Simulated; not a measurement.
# YbZn3, PBE: a self-consistent calculation at fixed positions

Program: an electronic-structure code (development build), plane waves with its own PAW datasets. The cell is a known structure type with other elements put in, then strained and with its atoms displaced. It was generated, and needn't be a real material.

## Input

Lengths are in Å, energies in eV and positions fractional. Keys for the starting density, mixing and convergence are left out.

```yaml
crystal:
  lattice:
    - [3.889216, -0.031509, -0.056566]
    - [-0.031509, 4.05563, 0.042622]
    - [-0.056566, 0.042622, 3.883355]
  atoms:
    - { symbol: Yb, position: [0.985187, 0.067572, 0.962482] }
    - { symbol: Zn, position: [0.943425, 0.498125, 0.528501] }
    - { symbol: Zn, position: [0.487124, 0.964629, 0.561214] }
    - { symbol: Zn, position: [0.478797, 0.531429, 0.996377] }
kpoints:
  mp_grid: { grid: [5, 5, 5], shift: [0.5, 0.0, 0.5] }
magnetization:
  spin_polarized: false
scf:
  occupations: { method: fermi_dirac }
  lower_state_search: "off"
hamiltonian:
  pseudopotentials: { kind: paw }
  xc: pbe
basis:
  ecutwfc: 420
```

## Result

- Free energy: -23750.6786 eV per cell, -5937.6696 eV per atom (its zero depends on the PAW datasets)
- Energy extrapolated to zero smearing: -23750.6154 eV per cell
- Valence electrons: 60
- k-points at the start of the run: 63
- Spin: not polarised

Electrons near each atom are the smooth valence density's integral over a sphere (radii in Å: Yb 1.40, Zn 1.40). The spheres may overlap, only waves up to 11 Å⁻¹ are summed, and the values aren't ionic charges.

| Atom | Electrons |
|---|---|
| Yb 1 | 22.51 |
| Zn 2 | 11.58 |
| Zn 3 | 11.61 |
| Zn 4 | 11.54 |

Long-wave Fourier components of the smooth valence density, as its integral over the cell times exp(-iG·r), in electrons:

| h k l | d, Å | Re | Im |
|---|---|---|---|
| 0 1 0 | 4.054 | 7.65 | -3.98 |
| 1 0 0 | 3.888 | 8.66 | 3.04 |
| 0 0 1 | 3.881 | 9.56 | 9.95 |
| 0 1 1 | 2.834 | 7.51 | -1.55 |
| 1 -1 0 | 2.828 | 5.69 | 8.90 |
| 1 0 -1 | 2.787 | 7.72 | -3.61 |
| 1 1 0 | 2.785 | 7.62 | -10.9 |
| 0 1 -1 | 2.775 | 5.78 | -10.9 |
| 1 0 1 | 2.708 | 6.44 | -0.04 |
| 1 -1 -1 | 2.325 | 33.0 | 11.2 |
| 1 1 -1 | 2.269 | 29.6 | 0.30 |
| 1 1 1 | 2.256 | 34.0 | -0.87 |
| 1 -1 1 | 2.248 | 29.0 | 9.09 |
| 0 2 0 | 2.027 | 26.0 | -8.60 |

This state isn't known to be the ground state.
